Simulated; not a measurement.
# Si2Hg2Nd, r2SCAN +U: a self-consistent calculation at fixed positions

Program: an electronic-structure code (development build), plane waves with its own PAW datasets. The cell is a known structure type with other elements put in, then strained and with its atoms displaced. It was generated, and needn't be a real material.

## Input

Lengths are in Å, energies in eV and positions fractional. Keys for the starting density, mixing and convergence are left out.

```yaml
crystal:
  lattice:
    - [-8.5e-05, 4.38727, 0.000143]
    - [4.386684, -8.5e-05, -0.000205]
    - [2.193559, 2.193411, -5.566399]
  atoms:
    - { symbol: Si, position: [0.354807, 0.345775, 0.255818] }
    - { symbol: Si, position: [0.617357, 0.614427, 0.733939] }
    - { symbol: Hg, position: [0.734605, 0.249663, 0.497698] }
    - { symbol: Hg, position: [0.228479, 0.738261, 0.515297] }
    - { symbol: Nd, position: [0.983073, 0.001682, 0.019696] }
kpoints:
  mp_grid: { grid: [5, 5, 3], shift: [0.0, 0.0, 0.5] }
magnetization:
  spin_polarized: false
scf:
  occupations: { method: fermi_dirac }
hamiltonian:
  pseudopotentials: { kind: paw }
  xc: r2scan
  hubbard:
    projectors: all-electron-ortho-atomic
    sites: [{ species: Nd, l: f, u_eff: 3.78 }]
basis:
  ecutwfc: 500
```

## Result

- Free energy: -36274.7718 eV per cell, -7254.9544 eV per atom (its zero depends on the PAW datasets)
- Energy extrapolated to zero smearing: -36274.7314 eV per cell
- Valence electrons: 62
- k-points at the start of the run: 38
- Spin: not polarised

Electrons near each atom are the smooth valence density's integral over a sphere (radii in Å: Si 1.40, Hg 1.40, Nd 1.40). The spheres may overlap, only waves up to 11 Å⁻¹ are summed, and the values aren't ionic charges.

| Atom | Electrons |
|---|---|
| Si 1 | 3.36 |
| Si 2 | 3.44 |
| Hg 3 | 18.91 |
| Hg 4 | 18.91 |
| Nd 5 | 11.53 |

Eigenvalues of the Hubbard occupation matrices (for one spin):

- Nd 5 4f: 0.00 0.00 0.01 0.01 0.01 0.84 0.98

Long-wave Fourier components of the smooth valence density, as its integral over the cell times exp(-iG·r), in electrons:

| h k l | d, Å | Re | Im |
|---|---|---|---|
| 0 0 1 | 5.566 | -23.9 | 0.04 |
| 1 0 0 | 4.082 | 6.70 | 0.77 |
| 1 0 1 | 4.082 | 7.23 | -0.42 |
| 0 1 1 | 4.081 | 5.43 | -1.67 |
| 0 1 0 | 4.081 | 5.15 | -0.50 |
| 1 -1 0 | 3.102 | -16.5 | -1.30 |
| 1 1 1 | 3.102 | -16.5 | -2.53 |
| 1 0 -1 | 2.833 | 5.62 | 1.20 |
| 0 1 2 | 2.833 | 9.04 | -1.42 |
| 1 0 2 | 2.833 | 5.25 | -0.74 |
| 0 1 -1 | 2.833 | 9.67 | 0.99 |
| 0 0 2 | 2.783 | 27.2 | -3.50 |
| 1 -1 -1 | 2.710 | 28.2 | 4.10 |
| 1 1 2 | 2.710 | 28.3 | 0.76 |

This state isn't known to be the ground state.
